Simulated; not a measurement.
# SAg2, PBE: a self-consistent calculation at fixed positions

Program: an electronic-structure code (development build), plane waves with its own PAW datasets. The cell is a known structure type with other elements put in, at an estimated volume. It was generated, and needn't be a real material.

## Input

Lengths are in Å, energies in eV and positions fractional. Keys for the starting density, mixing and convergence are left out.

```yaml
crystal:
  lattice:
    - [0.0, 3.139406, 3.139406]
    - [3.139406, 0.0, 3.139406]
    - [3.139406, 3.139406, 0.0]
  atoms:
    - { symbol: S, position: [0.0, 0.0, 0.0] }
    - { symbol: Ag, position: [0.25, 0.25, 0.25] }
    - { symbol: Ag, position: [0.75, 0.75, 0.75] }
kpoints:
  mp_grid: { grid: [5, 5, 5], shift: [0.0, 0.0, 0.0] }
magnetization:
  spin_polarized: false
scf:
  occupations: { method: fermi_dirac, width: 0.1342 }
  lower_state_search: "off"
hamiltonian:
  pseudopotentials: { kind: paw }
  xc: pbe
basis:
  ecutwfc: 420
```

## Result

- Free energy: -16083.1046 eV per cell, -5361.0349 eV per atom (its zero depends on the PAW datasets)
- Energy extrapolated to zero smearing: -16083.0917 eV per cell
- Valence electrons: 44
- k-points at the start of the run: 10
- Spin: not polarised

Electrons near each atom are the smooth valence density's integral over a sphere (radii in Å: S 1.32, Ag 1.40). The spheres may overlap, only waves up to 11 Å⁻¹ are summed, and the values aren't ionic charges.

| Atom | Electrons |
|---|---|
| S 1 | 5.26 |
| Ag 2 | 17.95 |
| Ag 3 | 17.95 |

Long-wave Fourier components of the smooth valence density, as its integral over the cell times exp(-iG·r), in electrons:

| h k l | d, Å | Re | Im |
|---|---|---|---|
| 0 1 0 | 3.625 | 3.41 | 0.00 |
| 1 0 0 | 3.625 | 3.41 | 0.00 |
| 0 0 1 | 3.625 | 3.41 | 0.00 |
| 1 1 1 | 3.625 | 3.41 | 0.00 |
| 0 1 1 | 3.139 | -23.3 | 0.00 |
| 1 0 1 | 3.139 | -23.3 | 0.00 |
| 1 1 0 | 3.139 | -23.3 | 0.00 |
| 0 1 -1 | 2.220 | 20.4 | 0.00 |
| 1 0 -1 | 2.220 | 20.4 | 0.00 |
| 1 1 2 | 2.220 | 20.4 | 0.00 |
| 1 2 1 | 2.220 | 20.4 | 0.00 |
| 1 -1 0 | 2.220 | 20.4 | 0.00 |
| 2 1 1 | 2.220 | 20.4 | 0.00 |
| 0 1 2 | 1.893 | 0.56 | 0.00 |

This state isn't known to be the ground state.
